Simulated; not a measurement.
# Lu4Rh4Sn4, r2SCAN +U: a self-consistent calculation at fixed positions

Program: an electronic-structure code (development build), plane waves with its own PAW datasets. The cell is a known structure type with other elements put in, at an estimated volume. It was generated, and needn't be a real material.

## Input

Lengths are in Å, energies in eV and positions fractional. Keys for the starting density, mixing and convergence are left out.

```yaml
crystal:
  lattice:
    - [7.450888, 0.0, 0.0]
    - [0.0, 7.524982, 0.0]
    - [0.0, 0.0, 4.545318]
  atoms:
    - { symbol: Lu, position: [0.48165, 0.19701, 0.75] }
    - { symbol: Lu, position: [0.51835, 0.80299, 0.25] }
    - { symbol: Lu, position: [0.01835, 0.69701, 0.25] }
    - { symbol: Lu, position: [0.98165, 0.30299, 0.75] }
    - { symbol: Rh, position: [0.6892, 0.5821, 0.7479] }
    - { symbol: Rh, position: [0.3108, 0.4179, 0.2479] }
    - { symbol: Rh, position: [0.8108, 0.0821, 0.2479] }
    - { symbol: Rh, position: [0.1892, 0.9179, 0.7479] }
    - { symbol: Sn, position: [0.81428, 0.90024, 0.7567] }
    - { symbol: Sn, position: [0.18572, 0.09976, 0.2567] }
    - { symbol: Sn, position: [0.68572, 0.40024, 0.2567] }
    - { symbol: Sn, position: [0.31428, 0.59976, 0.7567] }
kpoints:
  mp_grid: { grid: [3, 3, 4], shift: [0.0, 0.5, 0.5] }
magnetization:
  spin_polarized: false
scf:
  occupations: { method: fermi_dirac, width: 0.076 }
  lower_state_search: "off"
hamiltonian:
  pseudopotentials: { kind: paw }
  xc: r2scan
  hubbard:
    projectors: all-electron-ortho-atomic
    sites: [{ species: Rh, l: d, u_eff: 2.12 }]
basis:
  ecutwfc: 500
```

## Result

- Free energy: -108795.3854 eV per cell, -9066.2821 eV per atom (its zero depends on the PAW datasets)
- Energy extrapolated to zero smearing: -108795.3215 eV per cell
- Valence electrons: 224
- k-points at the start of the run: 8
- Spin: not polarised

Electrons near each atom are the smooth valence density's integral over a sphere (radii in Å: Lu 1.40, Rh 1.40, Sn 1.40). The spheres may overlap, only waves up to 11 Å⁻¹ are summed, and the values aren't ionic charges.

| Atom | Electrons |
|---|---|
| Lu 1 | 22.75 |
| Lu 2 | 22.75 |
| Lu 3 | 22.75 |
| Lu 4 | 22.75 |
| Rh 5 | 16.45 |
| Rh 6 | 16.45 |
| Rh 7 | 16.45 |
| Rh 8 | 16.45 |
| Sn 9 | 12.50 |
| Sn 10 | 12.50 |
| Sn 11 | 12.50 |
| Sn 12 | 12.50 |

Eigenvalues of the Hubbard occupation matrices (for one spin):

- Rh 5 4d: 0.82 0.85 0.86 0.88 0.89
- Rh 6 4d: 0.82 0.85 0.86 0.88 0.89
- Rh 7 4d: 0.82 0.85 0.86 0.88 0.89
- Rh 8 4d: 0.82 0.85 0.86 0.88 0.89

Long-wave Fourier components of the smooth valence density, as its integral over the cell times exp(-iG·r), in electrons:

| h k l | d, Å | Re | Im |
|---|---|---|---|
| 1 1 0 | 5.295 | 5.56 | 0.00 |
| 1 -1 0 | 5.295 | 5.56 | 0.00 |
| 0 1 1 | 3.891 | 24.9 | 0.64 |
| 0 1 -1 | 3.891 | -24.9 | 0.64 |
| 0 2 0 | 3.763 | -22.4 | 0.00 |
| 2 0 0 | 3.725 | 11.2 | 0.00 |
| 1 1 1 | 3.449 | 14.4 | 1.67 |
| 1 1 -1 | 3.449 | -14.4 | 1.67 |
| 1 -1 1 | 3.449 | 14.4 | 1.67 |
| 1 -1 -1 | 3.449 | -14.4 | 1.67 |
| 1 2 0 | 3.359 | 1.14 | 0.00 |
| 1 -2 0 | 3.359 | -1.14 | 0.00 |
| 2 1 0 | 3.339 | 16.6 | 0.00 |
| 2 -1 0 | 3.339 | -16.6 | 0.00 |

This state isn't known to be the ground state.
